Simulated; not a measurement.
# Co2Re2Y, HSE06: a self-consistent calculation at fixed positions

Program: an electronic-structure code (development build), plane waves with its own PAW datasets. The cell is a known structure type with other elements put in, at an estimated volume. It was generated, and needn't be a real material.

## Input

Lengths are in Å, energies in eV and positions fractional. Keys for the starting density, mixing and convergence are left out.

```yaml
crystal:
  lattice:
    - [0.0, 3.807529, 0.0]
    - [3.807529, 0.0, 0.0]
    - [1.903764, 1.903764, -4.985159]
  atoms:
    - { symbol: Co, position: [0.75, 0.25, 0.5], spin: 3.0 }
    - { symbol: Co, position: [0.25, 0.75, 0.5], spin: 3.0 }
    - { symbol: Re, position: [0.378, 0.378, 0.244], spin: 2.0 }
    - { symbol: Re, position: [0.622, 0.622, 0.756], spin: 2.0 }
    - { symbol: "Y", position: [0.0, 0.0, 0.0] }
kpoints:
  mp_grid: { grid: [5, 5, 4], shift: [0, 0, 0] }
magnetization:
  spin_polarized: true
scf:
  occupations: { method: fermi_dirac }
hamiltonian:
  pseudopotentials: { kind: paw }
  xc: hse06
basis:
  ecutwfc: 420
```

## Result

- Free energy: -35835.0579 eV per cell, -7167.0116 eV per atom (its zero depends on the PAW datasets)
- Energy extrapolated to zero smearing: -35835.0300 eV per cell
- Valence electrons: 75
- k-points at the start of the run: 33
- Spin: collinear
- Total spin moment of the cell: about 3.1 μB

Electrons near each atom are the smooth valence density's integral over a sphere (radii in Å: Co 1.39, Re 1.40, Y 1.40). The spheres may overlap, only waves up to 11 Å⁻¹ are summed, and the values aren't ionic charges. The spin moments are the program's own, from other spheres that don't overlap.

| Atom | Electrons | Spin moment, μB |
|---|---|---|
| Co 1 | 17.70 | 1.51 |
| Co 2 | 17.70 | 1.51 |
| Re 3 | 14.22 | 0.11 |
| Re 4 | 14.22 | 0.11 |
| Y 5 | 9.19 | -0.01 |

Long-wave Fourier components of the smooth valence density, as its integral over the cell times exp(-iG·r), in electrons:

| h k l | d, Å | Re | Im |
|---|---|---|---|
| 0 0 1 | 4.985 | -21.1 | 0.00 |
| 0 1 0 | 3.557 | -7.63 | 0.00 |
| 0 1 1 | 3.557 | -7.63 | 0.00 |
| 1 0 0 | 3.557 | -7.63 | 0.00 |
| 1 0 1 | 3.557 | -7.63 | 0.00 |
| 1 1 1 | 2.692 | -4.77 | 0.00 |
| 1 -1 0 | 2.692 | -4.77 | 0.00 |
| 0 1 2 | 2.504 | 12.9 | 0.00 |
| 0 1 -1 | 2.504 | 12.9 | 0.00 |
| 1 0 2 | 2.504 | 12.9 | 0.00 |
| 1 0 -1 | 2.504 | 12.9 | 0.00 |
| 0 0 2 | 2.493 | 13.7 | 0.00 |
| 1 1 0 | 2.369 | 26.1 | 0.00 |
| 1 1 2 | 2.369 | 26.1 | 0.00 |

This state isn't known to be the ground state.
